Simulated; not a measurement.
# HgLuO4Bi2, r2SCAN: a self-consistent calculation at fixed positions

Program: an electronic-structure code (development build), plane waves with its own PAW datasets. The cell is a known structure type with other elements put in, at an estimated volume. It was generated, and needn't be a real material.

## Input

Lengths are in Å, energies in eV and positions fractional. Keys for the starting density, mixing and convergence are left out.

```yaml
crystal:
  lattice:
    - [3.773904, 0.0, 0.0]
    - [0.0, 3.773904, 0.0]
    - [0.0, 0.0, 8.741811]
  atoms:
    - { symbol: Hg, position: [0.0, 0.0, 0.5] }
    - { symbol: Lu, position: [0.0, 0.0, 0.0] }
    - { symbol: O, position: [0.5, 0.0, 0.848] }
    - { symbol: O, position: [0.0, 0.5, 0.848] }
    - { symbol: O, position: [0.5, 0.0, 0.152] }
    - { symbol: O, position: [0.0, 0.5, 0.152] }
    - { symbol: Bi, position: [0.5, 0.5, 0.7193] }
    - { symbol: Bi, position: [0.5, 0.5, 0.2807] }
kpoints:
  mp_grid: { grid: [5, 5, 2], shift: [0.5, 0.5, 0.5] }
magnetization:
  spin_polarized: false
scf:
  occupations: { method: cold, width: 0.0639 }
  lower_state_search: "off"
hamiltonian:
  pseudopotentials: { kind: paw }
  xc: r2scan
basis:
  ecutwfc: 500
```

## Result

- Free energy: -55671.4787 eV per cell, -6958.9348 eV per atom (its zero depends on the PAW datasets)
- Energy extrapolated to zero smearing: -55671.4778 eV per cell
- Valence electrons: 99
- k-points at the start of the run: 6
- Spin: not polarised

Electrons near each atom are the smooth valence density's integral over a sphere (radii in Å: Hg 1.40, Lu 1.40, O 0.95, Bi 1.40). The spheres may overlap, only waves up to 11 Å⁻¹ are summed, and the values aren't ionic charges.

| Atom | Electrons |
|---|---|
| Hg 1 | 18.63 |
| Lu 2 | 23.03 |
| O 3 | 5.78 |
| O 4 | 5.78 |
| O 5 | 5.78 |
| O 6 | 5.78 |
| Bi 7 | 12.84 |
| Bi 8 | 12.84 |

Long-wave Fourier components of the smooth valence density, as its integral over the cell times exp(-iG·r), in electrons:

| h k l | d, Å | Re | Im |
|---|---|---|---|
| 0 0 1 | 8.742 | 13.0 | 0.00 |
| 0 0 2 | 4.371 | 9.57 | 0.00 |
| 0 1 0 | 3.774 | 14.8 | 0.00 |
| 1 0 0 | 3.774 | 14.8 | 0.00 |
| 0 1 1 | 3.465 | 8.26 | 0.00 |
| 0 1 -1 | 3.465 | 8.26 | 0.00 |
| 1 0 1 | 3.465 | 8.26 | 0.00 |
| 1 0 -1 | 3.465 | 8.26 | 0.00 |
| 0 0 3 | 2.914 | -4.06 | 0.00 |
| 0 1 2 | 2.857 | 42.5 | 0.00 |
| 0 1 -2 | 2.857 | 42.5 | 0.00 |
| 1 0 2 | 2.857 | 42.5 | 0.00 |
| 1 0 -2 | 2.857 | 42.5 | 0.00 |
| 1 1 0 | 2.669 | 24.2 | 0.00 |

This state isn't known to be the ground state.
